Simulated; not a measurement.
# Bi4Pt6S4Al, a composed functional: a self-consistent calculation at fixed positions

Program: an electronic-structure code (development build), plane waves with its own PAW datasets. The cell is a crystal's, with a point defect. It was generated, and needn't be a real material.

## Input

Lengths are in Å, energies in eV and positions fractional. Keys for the starting density, mixing and convergence are left out.

```yaml
crystal:
  lattice:
    - [-4.103714, 4.395618, 4.295955]
    - [4.04693, -4.285062, 4.128615]
    - [4.085341, 4.26669, -4.185399]
  atoms:
    - { symbol: Bi, position: [0.500188, 0.996956, 0.465621] }
    - { symbol: Bi, position: [0.001338, 0.012991, 0.008482] }
    - { symbol: Bi, position: [0.001054, 0.482001, 0.503262] }
    - { symbol: Bi, position: [0.470395, 0.512952, 0.986171] }
    - { symbol: Pt, position: [0.274175, 0.55707, 0.320343] }
    - { symbol: Pt, position: [0.750723, 0.953608, 0.198018] }
    - { symbol: Pt, position: [0.296974, 0.263365, 0.554326] }
    - { symbol: Pt, position: [0.200993, 0.741144, 0.957463] }
    - { symbol: Pt, position: [0.546573, 0.287669, 0.24968] }
    - { symbol: Pt, position: [0.962142, 0.216207, 0.763235] }
    - { symbol: S, position: [0.926168, 0.491732, 0.983682] }
    - { symbol: S, position: [0.996624, 0.933824, 0.487458] }
    - { symbol: S, position: [0.553556, 0.559823, 0.546465] }
    - { symbol: S, position: [0.509212, 0.000596, 0.946467] }
    - { symbol: Al, position: [0.607517, 0.214259, 0.864028] }
kpoints:
  mp_grid: { grid: [3, 3, 3], shift: [0.5, 0.0, 0.0] }
magnetization:
  spin_polarized: false
scf:
  occupations: { method: fermi_dirac }
  lower_state_search: "off"
hamiltonian:
  pseudopotentials: { kind: paw }
  xc: { exchange: r2scan, correlation: pbe }
total_charge: -1
basis:
  ecutwfc: 500
```

## Result

- Free energy: -128995.7483 eV per cell, -8599.7166 eV per atom (its zero depends on the PAW datasets)
- Energy extrapolated to zero smearing: -128995.6362 eV per cell
- Valence electrons: 196
- k-points at the start of the run: 14
- Spin: not polarised

Electrons near each atom are the smooth valence density's integral over a sphere (radii in Å: Bi 1.40, Pt 1.40, S 1.32, Al 1.40). The spheres may overlap, only waves up to 11 Å⁻¹ are summed, and the values aren't ionic charges.

| Atom | Electrons |
|---|---|
| Bi 1 | 13.10 |
| Bi 2 | 12.89 |
| Bi 3 | 12.87 |
| Bi 4 | 13.06 |
| Pt 5 | 17.21 |
| Pt 6 | 17.24 |
| Pt 7 | 17.22 |
| Pt 8 | 17.17 |
| Pt 9 | 17.26 |
| Pt 10 | 17.28 |
| S 11 | 5.83 |
| S 12 | 5.48 |
| S 13 | 5.73 |
| S 14 | 6.04 |
| Al 15 | 3.37 |

Long-wave Fourier components of the smooth valence density, as its integral over the cell times exp(-iG·r), in electrons:

| h k l | d, Å | Re | Im |
|---|---|---|---|
| 1 0 0 | 6.117 | -3.50 | -18.7 |
| 0 1 -1 | 5.961 | 0.46 | 23.1 |
| 1 -1 0 | 5.940 | -1.65 | 24.5 |
| 0 0 1 | 5.916 | 1.40 | -17.1 |
| 1 0 -1 | 5.890 | 0.25 | -18.2 |
| 0 1 0 | 5.810 | -1.76 | -19.9 |
| 1 -1 1 | 4.330 | 2.29 | 1.39 |
| 1 1 -1 | 4.211 | 4.71 | 1.84 |
| 1 -1 -1 | 4.066 | 3.48 | -0.42 |
| 2 -1 0 | 3.524 | -8.03 | 22.0 |
| 1 0 1 | 3.497 | 15.5 | 32.0 |
| 2 0 -1 | 3.481 | 9.55 | -24.8 |
| 0 1 -2 | 3.454 | 8.19 | 30.6 |
| 1 -2 1 | 3.447 | -10.1 | -24.7 |

This state isn't known to be the ground state.
